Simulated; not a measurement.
# AsO6C3H3, a composed functional: a self-consistent calculation at fixed positions

Program: an electronic-structure code (development build), plane waves with its own PAW datasets. The cell is a known structure type with other elements put in, at an estimated volume, with no exact symmetry. It was generated, and needn't be a real material.

## Input

Lengths are in Å, energies in eV and positions fractional. Keys for the starting density, mixing and convergence are left out.

```yaml
crystal:
  lattice:
    - [5.11367898, 2.93579222, 1.41809064]
    - [-5.19349864, 3.14266377, 1.26321948]
    - [0.13924553, -6.05363033, 1.28464918]
  atoms:
    - { symbol: As, position: [0.497082, 0.503004, 0.486351] }
    - { symbol: O, position: [0.352944, 0.362869, 0.774637] }
    - { symbol: O, position: [0.779886, 0.378092, 0.376451] }
    - { symbol: O, position: [0.341536, 0.761008, 0.364773] }
    - { symbol: O, position: [0.07842, 0.079861, 0.794414] }
    - { symbol: O, position: [0.78916, 0.06592, 0.079491] }
    - { symbol: O, position: [0.085989, 0.82529, 0.075801] }
    - { symbol: C, position: [0.102537, 0.091826, 0.647433] }
    - { symbol: C, position: [0.628974, 0.074695, 0.084052] }
    - { symbol: C, position: [0.141367, 0.654663, 0.125257] }
    - { symbol: H, position: [0.860729, 0.861895, 0.360052] }
    - { symbol: H, position: [0.349315, 0.888235, 0.890464] }
    - { symbol: H, position: [0.85031, 0.340133, 0.831622] }
kpoints:
  mp_grid: { grid: [5, 5, 5], shift: [0.5, 0.0, 0.5] }
magnetization:
  spin_polarized: false
scf:
  occupations: { method: fermi_dirac, width: 0.0305 }
  lower_state_search: "off"
hamiltonian:
  pseudopotentials: { kind: paw }
  xc: { exchange: { b88: 0.76, rpw86: 0.24 }, correlation: pbesol }
basis:
  ecutwfc: 420
```

## Result

- Free energy: -9095.5331 eV per cell, -699.6564 eV per atom (its zero depends on the PAW datasets)
- Energy extrapolated to zero smearing: -9095.5331 eV per cell
- Valence electrons: 66
- k-points at the start of the run: 63
- Spin: not polarised

Electrons near each atom are the smooth valence density's integral over a sphere (radii in Å: As 1.40, O 0.95, C 1.06, H 0.66). The spheres may overlap, only waves up to 11 Å⁻¹ are summed, and the values aren't ionic charges.

| Atom | Electrons |
|---|---|
| As 1 | 13.15 |
| O 2 | 6.06 |
| O 3 | 5.89 |
| O 4 | 6.36 |
| O 5 | 6.44 |
| O 6 | 6.43 |
| O 7 | 5.77 |
| C 8 | 7.32 |
| C 9 | 6.90 |
| C 10 | 6.34 |
| H 11 | 0.95 |
| H 12 | 0.96 |
| H 13 | 0.78 |

Long-wave Fourier components of the smooth valence density, as its integral over the cell times exp(-iG·r), in electrons:

| h k l | d, Å | Re | Im |
|---|---|---|---|
| 0 1 -1 | 5.315 | 9.48 | -1.32 |
| 1 -1 0 | 5.149 | 9.21 | 0.57 |
| 1 0 -1 | 5.132 | 7.62 | -1.60 |
| 1 0 0 | 3.660 | -3.44 | -4.57 |
| 0 0 1 | 3.616 | -3.87 | -3.47 |
| 0 1 0 | 3.609 | -2.74 | -2.03 |
| 1 -2 1 | 3.039 | -4.39 | 3.27 |
| 1 1 -2 | 3.029 | -3.31 | 1.43 |
| 1 -1 1 | 3.022 | -9.59 | 17.0 |
| 1 1 -1 | 3.007 | -10.9 | 18.4 |
| 2 -1 -1 | 2.936 | -5.69 | -4.29 |
| 1 -1 -1 | 2.900 | -9.11 | -15.5 |
| 0 2 -2 | 2.658 | 19.1 | 1.48 |
| 0 1 -2 | 2.608 | -7.34 | 14.4 |

This state isn't known to be the ground state.
